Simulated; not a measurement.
# NaPtS2Y4As4, r2SCAN: a self-consistent calculation at fixed positions

Program: an electronic-structure code (development build), plane waves with its own PAW datasets. The cell is a stack of two films. It was generated, and needn't be a real material.

## Input

Lengths are in Å, energies in eV and positions fractional. Keys for the starting density, mixing and convergence are left out.

```yaml
crystal:
  lattice:
    - [3.931559, 0.008349, -0.021715]
    - [1.958548, -3.416468, 0.000356]
    - [-0.121068, -0.072192, 21.730846]
  atoms:
    - { symbol: Na, position: [0.848213, 0.831962, 0.032358] }
    - { symbol: Pt, position: [0.276732, 0.084287, 0.17996] }
    - { symbol: S, position: [0.75453, 0.36558, 0.137112] }
    - { symbol: S, position: [0.076889, 0.744763, 0.230314] }
    - { symbol: "Y", position: [0.310416, 0.634216, 0.408077] }
    - { symbol: "Y", position: [0.668219, 0.845645, 0.592117] }
    - { symbol: "Y", position: [0.945745, 0.253956, 0.752707] }
    - { symbol: "Y", position: [0.415596, 0.541619, 0.926866] }
    - { symbol: As, position: [0.741868, 0.825341, 0.308707] }
    - { symbol: As, position: [0.935513, 0.262871, 0.5017] }
    - { symbol: As, position: [0.387185, 0.466337, 0.671805] }
    - { symbol: As, position: [0.6024, 0.85387, 0.834408] }
kpoints:
  mp_grid: { grid: [5, 5, 1], shift: [0.5, 0.0, 0.5] }
magnetization:
  spin_polarized: false
scf:
  occupations: { method: fermi_dirac }
  lower_state_search: "off"
hamiltonian:
  pseudopotentials: { kind: paw }
  xc: r2scan
basis:
  ecutwfc: 500
```

## Result

- Free energy: -50741.6690 eV per cell, -4228.4724 eV per atom (its zero depends on the PAW datasets)
- Energy extrapolated to zero smearing: -50741.5754 eV per cell
- Valence electrons: 143
- k-points at the start of the run: 13
- Spin: not polarised

Electrons near each atom are the smooth valence density's integral over a sphere (radii in Å: Na 1.40, Pt 1.40, S 1.32, Y 1.40, As 1.40). The spheres may overlap, only waves up to 11 Å⁻¹ are summed, and the values aren't ionic charges.

| Atom | Electrons |
|---|---|
| Na 1 | 8.31 |
| Pt 2 | 17.45 |
| S 3 | 5.79 |
| S 4 | 5.74 |
| Y 5 | 8.73 |
| Y 6 | 8.83 |
| Y 7 | 8.92 |
| Y 8 | 8.78 |
| As 9 | 14.24 |
| As 10 | 14.16 |
| As 11 | 14.40 |
| As 12 | 14.28 |

Long-wave Fourier components of the smooth valence density, as its integral over the cell times exp(-iG·r), in electrons:

| h k l | d, Å | Re | Im |
|---|---|---|---|
| 0 0 1 | 21.730 | -7.05 | -0.42 |
| 0 0 2 | 10.865 | -16.5 | -5.21 |
| 0 0 3 | 7.243 | -12.6 | 6.80 |
| 0 0 4 | 5.432 | -0.44 | 7.53 |
| 0 0 5 | 4.346 | -0.44 | -1.47 |
| 0 0 6 | 3.622 | 29.3 | -3.07 |
| 0 1 0 | 3.421 | 5.13 | 10.7 |
| 1 0 0 | 3.415 | -7.24 | 8.97 |
| 1 1 0 | 3.402 | -10.2 | -4.18 |
| 0 1 1 | 3.382 | 15.0 | -6.84 |
| 1 0 -1 | 3.380 | -2.59 | 11.7 |
| 0 1 -1 | 3.376 | 3.81 | 23.8 |
| 1 0 1 | 3.367 | -11.3 | -14.6 |
| 1 1 -1 | 3.365 | -6.56 | -5.16 |

This state isn't known to be the ground state.
